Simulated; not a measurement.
# NaNbO3, ωPBEh: a self-consistent calculation at fixed positions

Program: an electronic-structure code (development build), plane waves with its own PAW datasets. The cell is strained, with displaced atoms. It was generated, and needn't be a real material.

## Input

Lengths are in Å, energies in eV and positions fractional. Keys for the starting density, mixing and convergence are left out.

```yaml
crystal:
  lattice:
    - [3.862123, -0.063009, 0.025491]
    - [-0.063009, 4.005535, 0.069278]
    - [0.025491, 0.069278, 3.980773]
  atoms:
    - { symbol: Na, position: [0.029356, 0.998418, 0.985452], spin: 0.0 }
    - { symbol: Nb, position: [0.481789, 0.516524, 0.511197], spin: 1.0 }
    - { symbol: O, position: [0.419592, 0.512739, 0.955076], spin: 0.0 }
    - { symbol: O, position: [0.002827, 0.520545, 0.487641], spin: 0.0 }
    - { symbol: O, position: [0.529916, 0.962095, 0.480918], spin: 0.0 }
kpoints:
  mp_grid: { grid: [3, 3, 3], shift: [0, 0, 0] }
magnetization:
  spin_polarized: true
scf:
  occupations: { method: fermi_dirac, width: 0.1084 }
hamiltonian:
  pseudopotentials: { kind: paw }
  xc: wpbeh
basis:
  ecutwfc: 420
```

## Result

The hybrid ran on the mesh above. Its free energy and density were then corrected to a 5×5×5 mesh, by adding the change that a PBE run showed between the two meshes.

- Free energy: -7746.9535 eV per cell, -1549.3907 eV per atom (its zero depends on the PAW datasets)
- Valence electrons: 40
- k-points at the start of the run: 14
- Spin: collinear, with every site's spin moment under 0.01 μB

Electrons near each atom are the smooth valence density's integral over a sphere (radii in Å: Na 1.40, Nb 1.40, O 0.95). The spheres may overlap, only waves up to 11 Å⁻¹ are summed, and the values aren't ionic charges.

| Atom | Electrons |
|---|---|
| Na 1 | 8.23 |
| Nb 2 | 12.60 |
| O 3 | 5.86 |
| O 4 | 5.87 |
| O 5 | 5.85 |

Long-wave Fourier components of the smooth valence density, as the integral over the cell of the density times exp(-iG·r), in electrons:

| h k l | d, Å | Re | Im |
|---|---|---|---|
| 0 1 0 | 4.002 | -6.39 | 3.32 |
| 0 0 1 | 3.979 | -6.47 | 1.72 |
| 1 0 0 | 3.860 | -5.41 | -3.93 |
| 0 1 1 | 2.872 | 8.62 | -3.19 |
| 1 -1 0 | 2.825 | 7.67 | 3.88 |
| 1 0 1 | 2.790 | 9.42 | -4.01 |
| 0 1 -1 | 2.773 | 8.35 | -0.58 |
| 1 0 -1 | 2.752 | 7.64 | -2.44 |
| 1 1 0 | 2.735 | 7.60 | 1.09 |
| 1 -1 -1 | 2.319 | 11.4 | -3.82 |
| 1 1 1 | 2.290 | 11.0 | 2.57 |
| 1 -1 1 | 2.288 | 10.5 | 1.04 |
| 1 1 -1 | 2.219 | 11.4 | -2.41 |
| 0 2 0 | 2.001 | 17.8 | -0.46 |

This state isn't known to be the ground state.
